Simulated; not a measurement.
# Tl2Br2, r2SCAN: a self-consistent calculation at fixed positions

Program: an electronic-structure code (development build), plane waves with its own PAW datasets. The cell is a known structure type with other elements put in, then strained and with its atoms displaced. It was generated, and needn't be a real material.

## Input

Lengths are in Å, energies in eV and positions fractional. Keys for the starting density, mixing and convergence are left out.

```yaml
crystal:
  lattice:
    - [4.32972, 0.006091, -0.000791]
    - [2.156273, -6.115437, -0.007682]
    - [0.000907, -0.005923, -4.952442]
  atoms:
    - { symbol: Tl, position: [0.420404, 0.178559, 0.725962] }
    - { symbol: Tl, position: [0.603517, 0.790208, 0.30063] }
    - { symbol: Br, position: [0.037971, 0.780394, 0.778464] }
    - { symbol: Br, position: [0.818461, 0.310409, 0.275179] }
kpoints:
  mp_grid: { grid: [5, 3, 4], shift: [0.0, 0.5, 0.0] }
magnetization:
  spin_polarized: false
scf:
  occupations: { method: fermi_dirac }
  lower_state_search: "off"
hamiltonian:
  pseudopotentials: { kind: paw }
  xc: r2scan
basis:
  ecutwfc: 500
```

## Result

- Free energy: -28506.4695 eV per cell, -7126.6174 eV per atom (its zero depends on the PAW datasets)
- Energy extrapolated to zero smearing: -28506.4695 eV per cell
- Valence electrons: 40
- k-points at the start of the run: 31
- Spin: not polarised

Electrons near each atom are the smooth valence density's integral over a sphere (radii in Å: Tl 1.40, Br 1.40). The spheres may overlap, only waves up to 11 Å⁻¹ are summed, and the values aren't ionic charges.

| Atom | Electrons |
|---|---|
| Tl 1 | 11.17 |
| Tl 2 | 11.18 |
| Br 3 | 6.09 |
| Br 4 | 6.08 |

Long-wave Fourier components of the smooth valence density, as the integral over the cell of the density times exp(-iG·r), in electrons:

| h k l | d, Å | Re | Im |
|---|---|---|---|
| 0 1 0 | 6.119 | 6.38 | 1.00 |
| 0 0 1 | 4.952 | -4.48 | 0.37 |
| 1 0 0 | 4.085 | -8.85 | 4.05 |
| 1 1 0 | 4.078 | -9.42 | 0.46 |
| 0 1 1 | 3.854 | 6.84 | 3.82 |
| 0 1 -1 | 3.845 | -8.56 | -4.02 |
| 1 0 -1 | 3.152 | -8.07 | -2.41 |
| 1 0 1 | 3.151 | 14.3 | -0.47 |
| 1 1 1 | 3.150 | -11.0 | 0.36 |
| 1 1 -1 | 3.146 | 16.1 | 2.93 |
| 0 2 0 | 3.059 | -15.4 | 1.14 |
| 1 -1 0 | 2.973 | 0.03 | -3.19 |
| 1 2 0 | 2.965 | -1.00 | 1.06 |
| 0 2 1 | 2.606 | 10.0 | 0.51 |

This state isn't known to be the ground state.
